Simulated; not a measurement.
# Zn6P4, PBE: a self-consistent calculation at fixed positions

Program: an electronic-structure code (development build), plane waves with its own PAW datasets. The cell is disordered. It was generated, and needn't be a real material.

## Input

Lengths are in Å, energies in eV and positions fractional. Keys for the starting density, mixing and convergence are left out.

```yaml
crystal:
  lattice:
    - [5.86, 0.158857, 0.293474]
    - [0.174086, 5.584228, -1.006806]
    - [0.111946, 0.269627, 5.771503]
  atoms:
    - { symbol: Zn, position: [0.152157, 0.428285, 0.265983] }
    - { symbol: Zn, position: [0.894761, 0.862841, 0.61188] }
    - { symbol: Zn, position: [0.466781, 0.52276, 0.91338] }
    - { symbol: Zn, position: [0.193903, 0.226367, 0.667516] }
    - { symbol: Zn, position: [0.360975, 0.849491, 0.355049] }
    - { symbol: Zn, position: [0.510625, 0.001979, 0.914797] }
    - { symbol: P, position: [0.846461, 0.274481, 0.97975] }
    - { symbol: P, position: [0.775003, 0.687682, 0.197792] }
    - { symbol: P, position: [0.090748, 0.897461, 0.011833] }
    - { symbol: P, position: [0.574637, 0.278548, 0.351441] }
kpoints:
  mp_grid: { grid: [3, 3, 3], shift: [0.0, 0.0, 0.5] }
magnetization:
  spin_polarized: false
scf:
  occupations: { method: fermi_dirac }
  lower_state_search: "off"
hamiltonian:
  pseudopotentials: { kind: paw }
  xc: pbe
basis:
  ecutwfc: 420
```

## Result

- Free energy: -22933.6786 eV per cell, -2293.3679 eV per atom (its zero depends on the PAW datasets)
- Energy extrapolated to zero smearing: -22933.6163 eV per cell
- Valence electrons: 92
- k-points at the start of the run: 14
- Spin: not polarised

Electrons near each atom are the smooth valence density's integral over a sphere (radii in Å: Zn 1.40, P 1.39). The spheres may overlap, only waves up to 11 Å⁻¹ are summed, and the values aren't ionic charges.

| Atom | Electrons |
|---|---|
| Zn 1 | 11.07 |
| Zn 2 | 11.00 |
| Zn 3 | 11.08 |
| Zn 4 | 11.12 |
| Zn 5 | 11.08 |
| Zn 6 | 11.13 |
| P 7 | 4.46 |
| P 8 | 4.39 |
| P 9 | 4.34 |
| P 10 | 4.13 |

Long-wave Fourier components of the smooth valence density, as its integral over the cell times exp(-iG·r), in electrons:

| h k l | d, Å | Re | Im |
|---|---|---|---|
| 1 0 0 | 5.845 | -7.17 | -15.4 |
| 0 0 1 | 5.712 | 3.66 | 1.75 |
| 0 1 0 | 5.619 | 5.57 | 1.25 |
| 0 1 -1 | 4.306 | -12.0 | -13.6 |
| 1 0 1 | 4.254 | -20.7 | 4.19 |
| 1 1 0 | 4.174 | -10.2 | 1.61 |
| 1 -1 0 | 3.938 | 7.06 | 8.51 |
| 1 0 -1 | 3.935 | -9.20 | 5.93 |
| 0 1 1 | 3.761 | -0.69 | 7.53 |
| 1 -1 1 | 3.490 | -2.32 | 22.2 |
| 1 1 -1 | 3.444 | 9.44 | -1.86 |
| 1 1 1 | 3.301 | 0.96 | -0.57 |
| 1 -1 -1 | 3.040 | -9.94 | -17.1 |
| 2 0 0 | 2.922 | 6.76 | 4.49 |

This state isn't known to be the ground state.
